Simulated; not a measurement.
# F4V2, r2SCAN +U: a self-consistent calculation at fixed positions

Program: an electronic-structure code (development build), plane waves with its own PAW datasets. The cell matches entry 1536149 of the Crystallography Open Database, at 0.964 times its volume per atom.

## Input

Lengths are in Å, energies in eV and positions fractional. Keys for the starting density, mixing and convergence are left out.

```yaml
crystal:
  lattice:
    - [4.74507351, 0.0, 0.0]
    - [0.0, 4.74507351, 0.0]
    - [0.0, 0.0, 3.19598435]
  atoms:
    - { symbol: F, position: [0.305, 0.305, 0.0], spin: 0.0 }
    - { symbol: F, position: [0.195, 0.805, 0.5], spin: 0.0 }
    - { symbol: F, position: [0.695, 0.695, 0.0], spin: 0.0 }
    - { symbol: F, position: [0.805, 0.195, 0.5], spin: 0.0 }
    - { symbol: V, position: [0.0, 0.0, 0.0], spin: 2.0 }
    - { symbol: V, position: [0.5, 0.5, 0.5], spin: 2.0 }
kpoints:
  mp_grid: { grid: [4, 4, 6], shift: [0.0, 0.0, 0.5] }
magnetization:
  spin_polarized: true
scf:
  occupations: { method: fermi_dirac, width: 0.0477 }
hamiltonian:
  pseudopotentials: { kind: paw }
  xc: r2scan
  hubbard:
    projectors: all-electron-ortho-atomic
    sites: [{ species: V, l: d, u: 5.7, j: 0.78 }]
basis:
  ecutwfc: 500
```

## Result

- Free energy: -9078.2645 eV per cell, -1513.0441 eV per atom (its zero depends on the PAW datasets)
- Energy extrapolated to zero smearing: -9078.2645 eV per cell
- Valence electrons: 54
- k-points at the start of the run: 18
- Spin: collinear
- Total spin moment of the cell: about 6.0 μB

Electrons near each atom are the smooth valence density's integral over a sphere (radii in Å: F 0.96, V 1.40). The spheres may overlap, only waves up to 11 Å⁻¹ are summed, and the values aren't ionic charges. The spin moments are the program's own, from other spheres that don't overlap.

| Atom | Electrons | Spin moment, μB |
|---|---|---|
| F 1 | 6.82 | 0.03 |
| F 2 | 6.82 | 0.03 |
| F 3 | 6.82 | 0.03 |
| F 4 | 6.82 | 0.03 |
| V 5 | 12.31 | 2.27 |
| V 6 | 12.31 | 2.27 |

Long-wave Fourier components of the smooth valence density, as its integral over the cell times exp(-iG·r), in electrons:

| h k l | d, Å | Re | Im |
|---|---|---|---|
| 1 1 0 | 3.355 | 20.5 | 0.00 |
| 1 -1 0 | 3.355 | 20.5 | 0.00 |
| 0 1 1 | 2.651 | 8.39 | 0.00 |
| 0 1 -1 | 2.651 | 8.39 | 0.00 |
| 1 0 1 | 2.651 | 8.39 | 0.00 |
| 1 0 -1 | 2.651 | 8.39 | 0.00 |
| 0 2 0 | 2.373 | -0.53 | 0.00 |
| 2 0 0 | 2.373 | -0.53 | 0.00 |
| 1 1 1 | 2.314 | -16.4 | 0.00 |
| 1 1 -1 | 2.314 | -16.4 | 0.00 |
| 1 -1 1 | 2.314 | 16.4 | 0.00 |
| 1 -1 -1 | 2.314 | 16.4 | 0.00 |
| 1 2 0 | 2.122 | 10.3 | 0.00 |
| 1 -2 0 | 2.122 | -10.3 | 0.00 |

This state isn't known to be the ground state.
